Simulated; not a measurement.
# Lu2, RPBE: a self-consistent calculation at fixed positions

Program: an electronic-structure code (development build), plane waves with its own PAW datasets. The cell is a known structure type with other elements put in, then strained and with its atoms displaced. It was generated, and needn't be a real material.

## Input

Lengths are in Å, energies in eV and positions fractional. Keys for the starting density, mixing and convergence are left out.

```yaml
crystal:
  lattice:
    - [1.929013, 3.295587, 0.012404]
    - [-1.927966, 3.294983, 0.003144]
    - [0.015242, 0.014774, 6.322576]
  atoms:
    - { symbol: Lu, position: [0.343521, 0.342684, 0.245895] }
    - { symbol: Lu, position: [0.659151, 0.670156, 0.747693] }
kpoints:
  mp_grid: { grid: [5, 5, 3], shift: [0.5, 0.5, 0.5] }
magnetization:
  spin_polarized: false
scf:
  occupations: { method: fermi_dirac, width: 0.041 }
  lower_state_search: "off"
hamiltonian:
  pseudopotentials: { kind: paw }
  xc: rpbe
basis:
  ecutwfc: 420
```

## Result

- Free energy: -29488.9302 eV per cell, -14744.4651 eV per atom (its zero depends on the PAW datasets)
- Energy extrapolated to zero smearing: -29488.9146 eV per cell
- Valence electrons: 50
- k-points at the start of the run: 38
- Spin: not polarised

Electrons near each atom are the smooth valence density's integral over a sphere (radii in Å: Lu 1.40). The spheres may overlap, only waves up to 11 Å⁻¹ are summed, and the values aren't ionic charges.

| Atom | Electrons |
|---|---|
| Lu 1 | 22.60 |
| Lu 2 | 22.60 |

Long-wave Fourier components of the smooth valence density, as its integral over the cell times exp(-iG·r), in electrons:

| h k l | d, Å | Re | Im |
|---|---|---|---|
| 0 0 1 | 6.322 | 0.26 | 0.01 |
| 1 0 0 | 3.329 | -19.8 | 0.17 |
| 0 1 0 | 3.328 | -18.6 | 0.75 |
| 1 1 0 | 3.295 | -15.6 | 0.76 |
| 0 0 2 | 3.161 | -35.0 | -1.41 |
| 1 0 1 | 2.954 | -28.4 | -0.33 |
| 0 1 -1 | 2.947 | 28.8 | -1.74 |
| 0 1 1 | 2.943 | -29.0 | 0.58 |
| 1 0 -1 | 2.938 | 28.1 | -0.80 |
| 1 1 1 | 2.928 | 30.2 | -0.86 |
| 1 1 -1 | 2.917 | -30.2 | 2.09 |
| 1 0 2 | 2.300 | 15.5 | 0.49 |
| 0 1 -2 | 2.294 | 15.1 | -1.22 |
| 0 1 2 | 2.290 | 14.5 | 0.00 |

This state isn't known to be the ground state.
